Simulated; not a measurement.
# Ba2SbYO6, a composed functional: a self-consistent calculation at fixed positions

Program: an electronic-structure code (development build), plane waves with its own PAW datasets. The cell is a known structure type with other elements put in, at an estimated volume. It was generated, and needn't be a real material.

## Input

Lengths are in Å, energies in eV and positions fractional. Keys for the starting density, mixing and convergence are left out.

```yaml
crystal:
  lattice:
    - [0.0, 4.209127, 4.209127]
    - [4.209127, 0.0, 4.209127]
    - [4.209127, 4.209127, 0.0]
  atoms:
    - { symbol: Ba, position: [0.25, 0.25, 0.25] }
    - { symbol: Ba, position: [0.75, 0.75, 0.75] }
    - { symbol: Sb, position: [0.0, 0.0, 0.0] }
    - { symbol: "Y", position: [0.5, 0.5, 0.5] }
    - { symbol: O, position: [0.754, 0.246, 0.246] }
    - { symbol: O, position: [0.246, 0.754, 0.246] }
    - { symbol: O, position: [0.246, 0.754, 0.754] }
    - { symbol: O, position: [0.754, 0.246, 0.754] }
    - { symbol: O, position: [0.246, 0.246, 0.754] }
    - { symbol: O, position: [0.754, 0.754, 0.246] }
kpoints:
  mp_grid: { grid: [4, 4, 4], shift: [0.0, 0.0, 0.0] }
magnetization:
  spin_polarized: false
scf:
  occupations: { method: fermi_dirac }
  lower_state_search: "off"
hamiltonian:
  pseudopotentials: { kind: paw }
  xc: { exchange: { rpw86: 0.57, pbe: 0.43 }, correlation: pbesol }
basis:
  ecutwfc: 420
```

## Result

- Free energy: -25828.6047 eV per cell, -2582.8605 eV per atom (its zero depends on the PAW datasets)
- Energy extrapolated to zero smearing: -25828.6047 eV per cell
- Valence electrons: 82
- k-points at the start of the run: 8
- Spin: not polarised

Electrons near each atom are the smooth valence density's integral over a sphere (radii in Å: Ba 1.40, Sb 1.40, Y 1.40, O 0.95). The spheres may overlap, only waves up to 11 Å⁻¹ are summed, and the values aren't ionic charges.

| Atom | Electrons |
|---|---|
| Ba 1 | 7.37 |
| Ba 2 | 7.37 |
| Sb 3 | 13.49 |
| Y 4 | 9.46 |
| O 5 | 5.71 |
| O 6 | 5.71 |
| O 7 | 5.71 |
| O 8 | 5.71 |
| O 9 | 5.71 |
| O 10 | 5.71 |

Long-wave Fourier components of the smooth valence density, as its integral over the cell times exp(-iG·r), in electrons:

| h k l | d, Å | Re | Im |
|---|---|---|---|
| 0 1 0 | 4.860 | 4.53 | 0.00 |
| 1 0 0 | 4.860 | 4.53 | 0.00 |
| 1 1 1 | 4.860 | 4.53 | 0.00 |
| 0 0 1 | 4.860 | 4.53 | 0.00 |
| 0 1 1 | 4.209 | 17.6 | 0.00 |
| 1 0 1 | 4.209 | 17.6 | 0.00 |
| 1 1 0 | 4.209 | 17.6 | 0.00 |
| 0 1 -1 | 2.976 | 11.6 | 0.00 |
| 1 0 -1 | 2.976 | 11.6 | 0.00 |
| 1 1 2 | 2.976 | 11.6 | 0.00 |
| 1 2 1 | 2.976 | 11.6 | 0.00 |
| 1 -1 0 | 2.976 | 11.6 | 0.00 |
| 2 1 1 | 2.976 | 11.6 | 0.00 |
| 0 1 2 | 2.538 | 3.07 | 0.00 |

This state isn't known to be the ground state.
